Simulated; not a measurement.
# TeRb2Cl6In, PBE: a self-consistent calculation at fixed positions

Program: an electronic-structure code (development build), plane waves with its own PAW datasets. The cell is a crystal's, with a point defect. It was generated, and needn't be a real material.

## Input

Lengths are in Å, energies in eV and positions fractional. Keys for the starting density, mixing and convergence are left out.

```yaml
crystal:
  lattice:
    - [-0.149811, 5.445672, 5.0436]
    - [4.849109, 0.100067, 4.793721]
    - [4.990451, 5.337137, -0.041275]
  atoms:
    - { symbol: Te, position: [0.004469, 0.993083, 0.005459] }
    - { symbol: Rb, position: [0.226325, 0.235286, 0.281126] }
    - { symbol: Rb, position: [0.761845, 0.745768, 0.794067] }
    - { symbol: Cl, position: [0.766371, 0.276778, 0.247618] }
    - { symbol: Cl, position: [0.206838, 0.766982, 0.262987] }
    - { symbol: Cl, position: [0.240839, 0.746909, 0.761338] }
    - { symbol: Cl, position: [0.723241, 0.278798, 0.750465] }
    - { symbol: Cl, position: [0.24838, 0.241434, 0.754477] }
    - { symbol: Cl, position: [0.73702, 0.742739, 0.249389] }
    - { symbol: In, position: [0.499986, 0.404824, 0.541117] }
kpoints:
  mp_grid: { grid: [3, 3, 3], shift: [0.0, 0.0, 0.5] }
magnetization:
  spin_polarized: false
scf:
  occupations: { method: fermi_dirac }
  lower_state_search: "off"
hamiltonian:
  pseudopotentials: { kind: paw }
  xc: pbe
basis:
  ecutwfc: 420
```

## Result

- Free energy: -25596.4012 eV per cell, -2559.6401 eV per atom (its zero depends on the PAW datasets)
- Energy extrapolated to zero smearing: -25596.3489 eV per cell
- Valence electrons: 89
- k-points at the start of the run: 14
- Spin: not polarised

Electrons near each atom are the smooth valence density's integral over a sphere (radii in Å: Te 1.40, Rb 1.40, Cl 1.28, In 1.40). The spheres may overlap, only waves up to 11 Å⁻¹ are summed, and the values aren't ionic charges.

| Atom | Electrons |
|---|---|
| Te 1 | 14.22 |
| Rb 2 | 7.44 |
| Rb 3 | 7.45 |
| Cl 4 | 6.38 |
| Cl 5 | 6.26 |
| Cl 6 | 6.27 |
| Cl 7 | 6.28 |
| Cl 8 | 6.54 |
| Cl 9 | 6.25 |
| In 10 | 11.97 |

Long-wave Fourier components of the smooth valence density, as its integral over the cell times exp(-iG·r), in electrons:

| h k l | d, Å | Re | Im |
|---|---|---|---|
| 1 0 0 | 6.069 | 5.31 | -0.16 |
| 0 0 1 | 5.904 | 3.70 | 2.11 |
| 1 1 1 | 5.820 | -0.89 | -3.18 |
| 0 1 0 | 5.673 | 3.34 | -5.13 |
| 1 0 1 | 5.338 | 21.7 | -3.00 |
| 0 1 1 | 4.988 | 20.7 | 5.24 |
| 1 1 0 | 4.930 | 19.3 | 3.44 |
| 2 1 1 | 3.697 | 20.2 | -3.25 |
| 1 1 2 | 3.645 | 20.0 | -1.46 |
| 1 -1 0 | 3.644 | 19.9 | -9.47 |
| 1 0 -1 | 3.614 | 19.9 | 6.79 |
| 0 1 -1 | 3.551 | 17.1 | 10.1 |
| 1 2 1 | 3.408 | 16.7 | 5.80 |
| 2 0 1 | 3.231 | -0.47 | 1.21 |

This state isn't known to be the ground state.
